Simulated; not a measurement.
# N2Ti2I2, r2SCAN with spin-orbit coupling: a self-consistent calculation at fixed positions

Program: an electronic-structure code (development build), plane waves with its own PAW datasets. The cell matches entry 1537488 of the Crystallography Open Database, at 0.983 times its volume per atom.

## Input

Lengths are in Å, energies in eV and positions fractional. Keys for the starting density, mixing and convergence are left out.

```yaml
crystal:
  lattice:
    - [3.918082, 0.0, 0.0]
    - [0.0, 3.494559, 0.0]
    - [0.0, 0.0, 8.902924]
  atoms:
    - { symbol: "N", position: [0.0, 0.0, 0.97] }
    - { symbol: "N", position: [0.5, 0.5, 0.03] }
    - { symbol: Ti, position: [0.0, 0.5, 0.08], spin: 1, spin_axis: [0.0, 0.0, 1.0] }
    - { symbol: Ti, position: [0.5, 0.0, 0.92], spin: 1, spin_axis: [0.0, 0.0, 1.0] }
    - { symbol: I, position: [0.0, 0.0, 0.315] }
    - { symbol: I, position: [0.5, 0.5, 0.685] }
kpoints:
  mp_grid: { grid: [5, 5, 2], shift: [0.0, 0.0, 0.0] }
magnetization:
  noncollinear: true
  spin_orbit: true
scf:
  occupations: { method: methfessel_paxton, width: 0.27 }
hamiltonian:
  pseudopotentials: { kind: paw_fr }
  xc: r2scan
total_charge: 1
basis:
  ecutwfc: 500
```

## Result

- Free energy: -20824.9834 eV per cell, -3470.8306 eV per atom (its zero depends on the PAW datasets)
- Energy extrapolated to zero smearing: -20824.9836 eV per cell
- Valence electrons: 67
- k-points at the start of the run: 18
- Spin: spinor wavefunctions, with every site's spin moment under 0.01 μB

Electrons near each atom are the smooth valence density's integral over a sphere (radii in Å: N 1.02, Ti 1.40, I 1.40). The spheres may overlap, only waves up to 11 Å⁻¹ are summed, and the values aren't ionic charges.

| Atom | Electrons |
|---|---|
| N 1 | 5.00 |
| N 2 | 5.00 |
| Ti 3 | 11.48 |
| Ti 4 | 11.48 |
| I 5 | 14.99 |
| I 6 | 14.99 |

Long-wave Fourier components of the smooth valence density, as its integral over the cell times exp(-iG·r), in electrons:

| h k l | d, Å | Re | Im |
|---|---|---|---|
| 0 0 1 | 8.903 | 16.3 | 0.00 |
| 0 0 2 | 4.452 | -0.12 | 0.00 |
| 1 0 1 | 3.586 | 0.00 | -27.4 |
| 1 0 -1 | 3.586 | 0.00 | 27.4 |
| 0 1 1 | 3.253 | 0.00 | -11.1 |
| 0 1 -1 | 3.253 | 0.00 | 11.1 |
| 0 0 3 | 2.968 | 25.4 | 0.00 |
| 1 0 2 | 2.941 | 0.00 | 4.88 |
| 1 0 -2 | 2.941 | 0.00 | -4.88 |
| 0 1 2 | 2.749 | 0.00 | 27.2 |
| 0 1 -2 | 2.749 | 0.00 | -27.2 |
| 1 1 0 | 2.608 | 11.1 | 0.00 |
| 1 -1 0 | 2.608 | 11.1 | 0.00 |
| 1 1 1 | 2.503 | -11.7 | 0.00 |

This state isn't known to be the ground state.
